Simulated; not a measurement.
# Te4La2Au2, HSE06: a self-consistent calculation at fixed positions

Program: an electronic-structure code (development build), plane waves with its own PAW datasets. The cell is a known structure type with other elements put in, at an estimated volume. It was generated, and needn't be a real material.

## Input

Lengths are in Å, energies in eV and positions fractional. Keys for the starting density, mixing and convergence are left out.

```yaml
crystal:
  lattice:
    - [4.576015, 0.0, 0.0]
    - [0.0, 4.576015, 0.0]
    - [0.0, 0.0, 9.835016]
  atoms:
    - { symbol: Te, position: [0.25, 0.25, 0.818] }
    - { symbol: Te, position: [0.75, 0.75, 0.182] }
    - { symbol: La, position: [0.75, 0.75, 0.7622] }
    - { symbol: La, position: [0.25, 0.25, 0.2378] }
    - { symbol: Te, position: [0.75, 0.25, 0.5] }
    - { symbol: Te, position: [0.25, 0.75, 0.5] }
    - { symbol: Au, position: [0.75, 0.25, 0.0] }
    - { symbol: Au, position: [0.25, 0.75, 0.0] }
kpoints:
  mp_grid: { grid: [3, 3, 1], shift: [0, 0, 0] }
magnetization:
  spin_polarized: false
scf:
  occupations: { method: gaussian, width: 0.1845 }
hamiltonian:
  pseudopotentials: { kind: paw }
  xc: hse06
basis:
  ecutwfc: 420
```

## Result

The hybrid ran on the mesh above. Its free energy and density were then corrected to a 4×4×2 mesh, by adding the change that a PBE run showed between the two meshes.

- Free energy: -66757.8630 eV per cell, -8344.7329 eV per atom (its zero depends on the PAW datasets)
- Valence electrons: 124
- k-points at the start of the run: 3
- Spin: not polarised

Electrons near each atom are the smooth valence density's integral over a sphere (radii in Å: Te 1.40, La 1.40, Au 1.40). The spheres may overlap, only waves up to 11 Å⁻¹ are summed, and the values aren't ionic charges.

| Atom | Electrons |
|---|---|
| Te 1 | 14.19 |
| Te 2 | 14.19 |
| La 3 | 8.16 |
| La 4 | 8.16 |
| Te 5 | 14.07 |
| Te 6 | 14.07 |
| Au 7 | 17.95 |
| Au 8 | 17.95 |

Long-wave Fourier components of the smooth valence density, as its integral over the cell times exp(-iG·r), in electrons:

| h k l | d, Å | Re | Im |
|---|---|---|---|
| 0 0 1 | 9.835 | 20.0 | 0.00 |
| 0 0 2 | 4.918 | 26.2 | 0.00 |
| 0 1 1 | 4.149 | 9.29 | 0.00 |
| 0 1 -1 | 4.149 | -9.29 | 0.00 |
| 1 0 1 | 4.149 | 9.29 | 0.00 |
| 1 0 -1 | 4.149 | -9.29 | 0.00 |
| 0 1 2 | 3.350 | 14.0 | 0.00 |
| 0 1 -2 | 3.350 | -14.0 | 0.00 |
| 1 0 2 | 3.350 | 14.0 | 0.00 |
| 1 0 -2 | 3.350 | -14.0 | 0.00 |
| 0 0 3 | 3.278 | -16.3 | 0.00 |
| 1 1 0 | 3.236 | 16.2 | 0.00 |
| 1 -1 0 | 3.236 | -16.2 | 0.00 |
| 1 1 1 | 3.074 | -3.70 | 0.00 |

This state isn't known to be the ground state.
